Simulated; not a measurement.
# H4O8S2, a composed functional: a self-consistent calculation at fixed positions

Program: an electronic-structure code (development build), plane waves with its own PAW datasets. The cell is strained, with displaced atoms. It was generated, and needn't be a real material.

## Input

Lengths are in Å, energies in eV and positions fractional. Keys for the starting density, mixing and convergence are left out.

```yaml
crystal:
  lattice:
    - [4.113945, 2.435255, -0.0044]
    - [4.096138, -2.404883, -0.010211]
    - [-0.963907, -2.433475, -8.15228]
  atoms:
    - { symbol: H, position: [0.83581, 0.510907, 0.623403] }
    - { symbol: H, position: [0.359982, 0.792413, 0.872899] }
    - { symbol: H, position: [0.162564, 0.489332, 0.372181] }
    - { symbol: H, position: [0.631524, 0.213294, 0.123295] }
    - { symbol: O, position: [0.750516, 0.260967, 0.676338] }
    - { symbol: O, position: [0.572659, 0.924385, 0.828171] }
    - { symbol: O, position: [0.245122, 0.737186, 0.330179] }
    - { symbol: O, position: [0.433859, 0.080418, 0.172656] }
    - { symbol: O, position: [0.878603, 0.696565, 0.625859] }
    - { symbol: O, position: [0.181215, 0.74191, 0.876301] }
    - { symbol: O, position: [0.116319, 0.309711, 0.375263] }
    - { symbol: O, position: [0.825073, 0.253917, 0.122899] }
    - { symbol: S, position: [0.77744, 0.971152, 0.747624] }
    - { symbol: S, position: [0.22264, 0.022998, 0.251789] }
kpoints:
  mp_grid: { grid: [5, 5, 3], shift: [0.0, 0.0, 0.0] }
magnetization:
  spin_polarized: false
scf:
  occupations: { method: fermi_dirac }
  lower_state_search: "off"
hamiltonian:
  pseudopotentials: { kind: paw }
  xc: { exchange: { rpbe: 0.73, pbe: 0.27 }, correlation: lyp }
basis:
  ecutwfc: 420
```

## Result

- Free energy: -6422.3615 eV per cell, -458.7401 eV per atom (its zero depends on the PAW datasets)
- Energy extrapolated to zero smearing: -6422.3615 eV per cell
- Valence electrons: 64
- k-points at the start of the run: 38
- Spin: not polarised

Electrons near each atom are the smooth valence density's integral over a sphere (radii in Å: H 0.66, O 0.95, S 1.32). The spheres may overlap, only waves up to 11 Å⁻¹ are summed, and the values aren't ionic charges.

| Atom | Electrons |
|---|---|
| H 1 | 0.98 |
| H 2 | 0.98 |
| H 3 | 1.04 |
| H 4 | 0.90 |
| O 5 | 5.99 |
| O 6 | 5.98 |
| O 7 | 5.96 |
| O 8 | 5.91 |
| O 9 | 5.91 |
| O 10 | 5.87 |
| O 11 | 5.88 |
| O 12 | 5.85 |
| S 13 | 9.12 |
| S 14 | 8.69 |

Long-wave Fourier components of the smooth valence density, as its integral over the cell times exp(-iG·r), in electrons:

| h k l | d, Å | Re | Im |
|---|---|---|---|
| 0 0 1 | 8.151 | 0.05 | 0.15 |
| 1 0 -1 | 4.105 | 10.4 | 0.36 |
| 1 1 0 | 4.078 | -0.08 | 0.55 |
| 0 1 0 | 4.076 | 9.85 | 0.04 |
| 0 0 2 | 4.075 | -17.9 | 0.28 |
| 1 0 0 | 3.987 | 3.93 | 0.20 |
| 0 1 1 | 3.968 | -3.39 | -0.13 |
| 1 1 -1 | 3.827 | 14.5 | -0.07 |
| 1 1 1 | 3.490 | -5.26 | 0.08 |
| 1 0 -2 | 3.413 | -17.6 | -0.49 |
| 0 1 -1 | 3.391 | 17.4 | -0.40 |
| 1 0 1 | 3.218 | -21.8 | -0.09 |
| 0 1 2 | 3.212 | -21.5 | -0.09 |
| 1 1 -2 | 3.064 | 0.43 | -0.49 |

This state isn't known to be the ground state.
